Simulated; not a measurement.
# K2Cd4Se6, LDA with spin-orbit coupling: a self-consistent calculation at fixed positions

Program: an electronic-structure code (development build), plane waves with its own PAW datasets. The cell is a known structure type with other elements put in, at an estimated volume. It was generated, and needn't be a real material.

## Input

Lengths are in Å, energies in eV and positions fractional. Keys for the starting density, mixing and convergence are left out.

```yaml
crystal:
  lattice:
    - [4.984749, 6.080936, 0.0]
    - [4.984749, -6.080936, 0.0]
    - [0.0, 0.0, -5.973771]
  atoms:
    - { symbol: K, position: [0.6744, 0.3256, 0.75] }
    - { symbol: K, position: [0.3256, 0.6744, 0.25] }
    - { symbol: Cd, position: [0.8488, 0.8488, 0.0] }
    - { symbol: Cd, position: [0.1512, 0.1512, 0.5] }
    - { symbol: Cd, position: [0.1512, 0.1512, 0.0] }
    - { symbol: Cd, position: [0.8488, 0.8488, 0.5] }
    - { symbol: Se, position: [0.1159, 0.8841, 0.75] }
    - { symbol: Se, position: [0.8841, 0.1159, 0.25] }
    - { symbol: Se, position: [0.6007, 0.8303, 0.75] }
    - { symbol: Se, position: [0.3993, 0.1697, 0.25] }
    - { symbol: Se, position: [0.8303, 0.6007, 0.25] }
    - { symbol: Se, position: [0.1697, 0.3993, 0.75] }
kpoints:
  mp_grid: { grid: [3, 3, 3], shift: [0.0, 0.0, 0.0] }
magnetization:
  noncollinear: true
  spin_orbit: true
scf:
  occupations: { method: fermi_dirac, width: 0.0208 }
hamiltonian:
  pseudopotentials: { kind: paw_fr }
  xc: lda
basis:
  ecutwfc: 420
```

## Result

- Free energy: -67778.9494 eV per cell, -5648.2458 eV per atom (its zero depends on the PAW datasets)
- Energy extrapolated to zero smearing: -67778.9401 eV per cell
- Valence electrons: 194
- k-points at the start of the run: 8
- Spin: spinor wavefunctions, with every site's spin moment under 0.01 μB

Electrons near each atom are the smooth valence density's integral over a sphere (radii in Å: K 1.40, Cd 1.40, Se 1.40). The spheres may overlap, only waves up to 11 Å⁻¹ are summed, and the values aren't ionic charges.

| Atom | Electrons |
|---|---|
| K 1 | 7.76 |
| K 2 | 7.76 |
| Cd 3 | 19.13 |
| Cd 4 | 19.13 |
| Cd 5 | 19.13 |
| Cd 6 | 19.13 |
| Se 7 | 15.15 |
| Se 8 | 15.15 |
| Se 9 | 15.04 |
| Se 10 | 15.04 |
| Se 11 | 15.04 |
| Se 12 | 15.04 |

Long-wave Fourier components of the smooth valence density, as its integral over the cell times exp(-iG·r), in electrons:

| h k l | d, Å | Re | Im |
|---|---|---|---|
| 0 1 0 | 7.710 | 48.6 | 0.00 |
| 1 0 0 | 7.710 | 48.6 | 0.00 |
| 1 -1 0 | 6.081 | 73.4 | 0.00 |
| 1 1 0 | 4.985 | -30.8 | 0.00 |
| 0 1 1 | 4.722 | -13.7 | 0.00 |
| 0 1 -1 | 4.722 | 13.7 | 0.00 |
| 1 0 1 | 4.722 | 13.7 | 0.00 |
| 1 0 -1 | 4.722 | -13.7 | 0.00 |
| 1 -1 1 | 4.261 | -15.6 | 0.00 |
| 1 -1 -1 | 4.261 | 15.6 | 0.00 |
| 0 2 0 | 3.855 | -29.8 | 0.00 |
| 2 0 0 | 3.855 | -29.8 | 0.00 |
| 1 -2 0 | 3.755 | 38.9 | 0.00 |
| 2 -1 0 | 3.755 | 38.9 | 0.00 |

This state isn't known to be the ground state.
